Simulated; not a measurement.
# C, r2SCAN: a self-consistent calculation at fixed positions

Program: an electronic-structure code (development build), plane waves with its own PAW datasets. The system is an isolated atom, molecule or cluster in a periodic box.

## Input

Lengths are in Å, energies in eV and positions fractional. Keys for the starting density, mixing and convergence are left out.

```yaml
crystal:
  lattice:
    - [9.643806, 0.0, 0.0]
    - [0.0, 8.607352, 0.0]
    - [0.0, 0.0, 11.148768]
  atoms:
    - { symbol: C, position: [0.514546, 0.453022, 0.958368] }
kpoints:
  mp_grid: { grid: [1, 1, 1], shift: [0.0, 0.0, 0.0] }
magnetization:
  spin_polarized: false
scf:
  occupations: { method: gaussian, width: 0.2142 }
  lower_state_search: "off"
hamiltonian:
  pseudopotentials: { kind: paw }
  xc: r2scan
basis:
  ecutwfc: 500
```

## Result

- Free energy: -242.1781 eV per cell, -242.1781 eV per atom (its zero depends on the PAW datasets)
- Energy extrapolated to zero smearing: -242.0129 eV per cell
- Valence electrons: 4
- k-points at the start of the run: 1
- Spin: not polarised

Electrons near each atom are the smooth valence density's integral over a sphere (radii in Å: C 1.06). The spheres may overlap, only waves up to 11 Å⁻¹ are summed, and the values aren't ionic charges.

| Atom | Electrons |
|---|---|
| C 1 | 2.85 |

Long-wave Fourier components of the smooth valence density, as its integral over the cell times exp(-iG·r), in electrons:

| h k l | d, Å | Re | Im |
|---|---|---|---|
| 0 0 1 | 11.149 | 3.66 | 0.98 |
| 1 0 0 | 9.644 | -3.71 | 0.34 |
| 0 1 0 | 8.607 | -3.51 | -1.07 |
| 1 0 1 | 7.294 | -3.49 | -0.60 |
| 1 0 -1 | 7.294 | -3.32 | 1.22 |
| 0 1 1 | 6.813 | -2.96 | -1.84 |
| 0 1 -1 | 6.813 | -3.48 | -0.12 |
| 1 1 0 | 6.422 | 3.35 | 0.69 |
| 1 -1 0 | 6.422 | 3.17 | -1.29 |
| 0 0 2 | 5.574 | 2.82 | 1.63 |
| 1 1 1 | 5.564 | 2.91 | 1.46 |
| 1 1 -1 | 5.564 | 3.25 | -0.19 |
| 1 -1 1 | 5.564 | 3.23 | -0.41 |
| 1 -1 -1 | 5.564 | 2.60 | -1.97 |

This state isn't known to be the ground state.
